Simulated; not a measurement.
# Al4Cd2S8, a composed functional: a self-consistent calculation at fixed positions

Program: an electronic-structure code (development build), plane waves with its own PAW datasets. The cell is a known structure type with other elements put in, then strained and with its atoms displaced. It was generated, and needn't be a real material.

## Input

Lengths are in Å, energies in eV and positions fractional. Keys for the starting density, mixing and convergence are left out.

```yaml
crystal:
  lattice:
    - [0.070862, 5.309521, 5.101682]
    - [5.170086, 0.103976, 5.068567]
    - [5.221708, 5.328029, 0.052354]
  atoms:
    - { symbol: Al, position: [0.010016, 0.985652, 0.00695] }
    - { symbol: Al, position: [0.513684, 0.012363, 0.975569] }
    - { symbol: Al, position: [0.999957, 0.023465, 0.482628] }
    - { symbol: Al, position: [0.018664, 0.503535, 0.99978] }
    - { symbol: Cd, position: [0.357703, 0.389504, 0.375939] }
    - { symbol: Cd, position: [0.632004, 0.631323, 0.613881] }
    - { symbol: S, position: [0.261078, 0.207961, 0.241404] }
    - { symbol: S, position: [0.226366, 0.749656, 0.756565] }
    - { symbol: S, position: [0.257651, 0.249161, 0.754726] }
    - { symbol: S, position: [0.779014, 0.197991, 0.749143] }
    - { symbol: S, position: [0.799974, 0.215041, 0.249872] }
    - { symbol: S, position: [0.787297, 0.766707, 0.749675] }
    - { symbol: S, position: [0.214474, 0.781226, 0.244835] }
    - { symbol: S, position: [0.760723, 0.750427, 0.204033] }
kpoints:
  mp_grid: { grid: [3, 3, 3], shift: [0.0, 0.0, 0.0] }
magnetization:
  spin_polarized: false
scf:
  occupations: { method: gaussian, width: 0.0422 }
  lower_state_search: "off"
hamiltonian:
  pseudopotentials: { kind: paw }
  xc: { exchange: rpw86, correlation: none }
basis:
  ecutwfc: 420
```

## Result

- Free energy: -25805.9603 eV per cell, -1843.2829 eV per atom (its zero depends on the PAW datasets)
- Energy extrapolated to zero smearing: -25805.9603 eV per cell
- Valence electrons: 100
- k-points at the start of the run: 14
- Spin: not polarised

Electrons near each atom are the smooth valence density's integral over a sphere (radii in Å: Al 1.40, Cd 1.40, S 1.32). The spheres may overlap, only waves up to 11 Å⁻¹ are summed, and the values aren't ionic charges.

| Atom | Electrons |
|---|---|
| Al 1 | 2.09 |
| Al 2 | 2.17 |
| Al 3 | 2.46 |
| Al 4 | 2.16 |
| Cd 5 | 18.99 |
| Cd 6 | 18.82 |
| S 7 | 5.54 |
| S 8 | 5.53 |
| S 9 | 5.53 |
| S 10 | 5.56 |
| S 11 | 5.50 |
| S 12 | 5.49 |
| S 13 | 5.57 |
| S 14 | 5.53 |

Long-wave Fourier components of the smooth valence density, as its integral over the cell times exp(-iG·r), in electrons:

| h k l | d, Å | Re | Im |
|---|---|---|---|
| 1 1 1 | 6.044 | 15.9 | 0.17 |
| 0 0 1 | 5.963 | -20.1 | -0.57 |
| 1 0 0 | 5.937 | -14.2 | -1.17 |
| 0 1 0 | 5.887 | -16.5 | 1.97 |
| 1 0 1 | 5.265 | -1.34 | -0.27 |
| 0 1 1 | 5.159 | 2.00 | 0.38 |
| 1 1 0 | 5.058 | -1.42 | 2.53 |
| 1 1 2 | 3.729 | -31.0 | -0.46 |
| 2 1 1 | 3.678 | -30.8 | -3.65 |
| 1 -1 0 | 3.643 | 30.7 | 2.54 |
| 1 2 1 | 3.618 | -30.9 | 2.16 |
| 0 1 -1 | 3.618 | 29.9 | -0.86 |
| 1 0 -1 | 3.606 | 29.8 | 0.67 |
| 2 1 2 | 3.194 | 17.6 | 0.72 |

This state isn't known to be the ground state.
